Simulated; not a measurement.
# Ga3LaPd2, a composed functional: a self-consistent calculation at fixed positions

Program: an electronic-structure code (development build), plane waves with its own PAW datasets. The cell matches entry 1527127 of the Crystallography Open Database, at 1.016 times its volume per atom.

## Input

Lengths are in Å, energies in eV and positions fractional. Keys for the starting density, mixing and convergence are left out.

```yaml
crystal:
  lattice:
    - [5.472171, 0.0, 0.0]
    - [-2.736086, 4.73904, 0.0]
    - [0.0, 0.0, 4.298048]
  atoms:
    - { symbol: Ga, position: [0.5, 0.0, 0.5] }
    - { symbol: Ga, position: [0.5, 0.5, 0.5] }
    - { symbol: Ga, position: [0.0, 0.5, 0.5] }
    - { symbol: La, position: [0.0, 0.0, 0.0] }
    - { symbol: Pd, position: [0.3333, 0.6667, 0.0] }
    - { symbol: Pd, position: [0.6666, 0.3333, 0.0] }
kpoints:
  mp_grid: { grid: [2, 2, 3], shift: [0, 0, 0] }
magnetization:
  spin_polarized: false
scf:
  occupations: { method: fermi_dirac }
hamiltonian:
  pseudopotentials: { kind: paw }
  xc: { exchange: pbe, correlation: pbe, exx: { coeff: 0.207 } }
basis:
  ecutwfc: 420
```

## Result

The hybrid ran on the mesh above. Its free energy and density were then corrected to a 4×4×4 mesh, by adding the change that a PBE run showed between the two meshes.

- Free energy: -31556.9937 eV per cell, -5259.4989 eV per atom (its zero depends on the PAW datasets)
- Valence electrons: 86
- k-points at the start of the run: 6
- Spin: not polarised

Electrons near each atom are the smooth valence density's integral over a sphere (radii in Å: Ga 1.40, La 1.40, Pd 1.40). The spheres may overlap, only waves up to 11 Å⁻¹ are summed, and the values aren't ionic charges.

| Atom | Electrons |
|---|---|
| Ga 1 | 12.12 |
| Ga 2 | 12.12 |
| Ga 3 | 12.12 |
| La 4 | 8.08 |
| Pd 5 | 17.50 |
| Pd 6 | 17.50 |

Long-wave Fourier components of the smooth valence density, as its integral over the cell times exp(-iG·r), in electrons:

| h k l | d, Å | Re | Im |
|---|---|---|---|
| 0 1 0 | 4.739 | -19.1 | 0.00 |
| 1 -1 0 | 4.739 | -19.1 | 0.00 |
| 1 0 0 | 4.739 | -19.1 | 0.00 |
| 0 0 1 | 4.298 | 3.41 | 0.00 |
| 0 1 1 | 3.184 | 1.50 | 0.00 |
| 0 1 -1 | 3.184 | 1.50 | 0.00 |
| 1 0 1 | 3.184 | 1.50 | 0.00 |
| 1 0 -1 | 3.184 | 1.50 | 0.00 |
| 1 -1 1 | 3.184 | 1.50 | 0.00 |
| 1 -1 -1 | 3.184 | 1.50 | 0.00 |
| 1 1 0 | 2.736 | 16.2 | 0.01 |
| 1 -2 0 | 2.736 | 16.2 | 0.01 |
| 2 -1 0 | 2.736 | 16.2 | 0.01 |
| 0 2 0 | 2.369 | 16.6 | 0.00 |

This state isn't known to be the ground state.
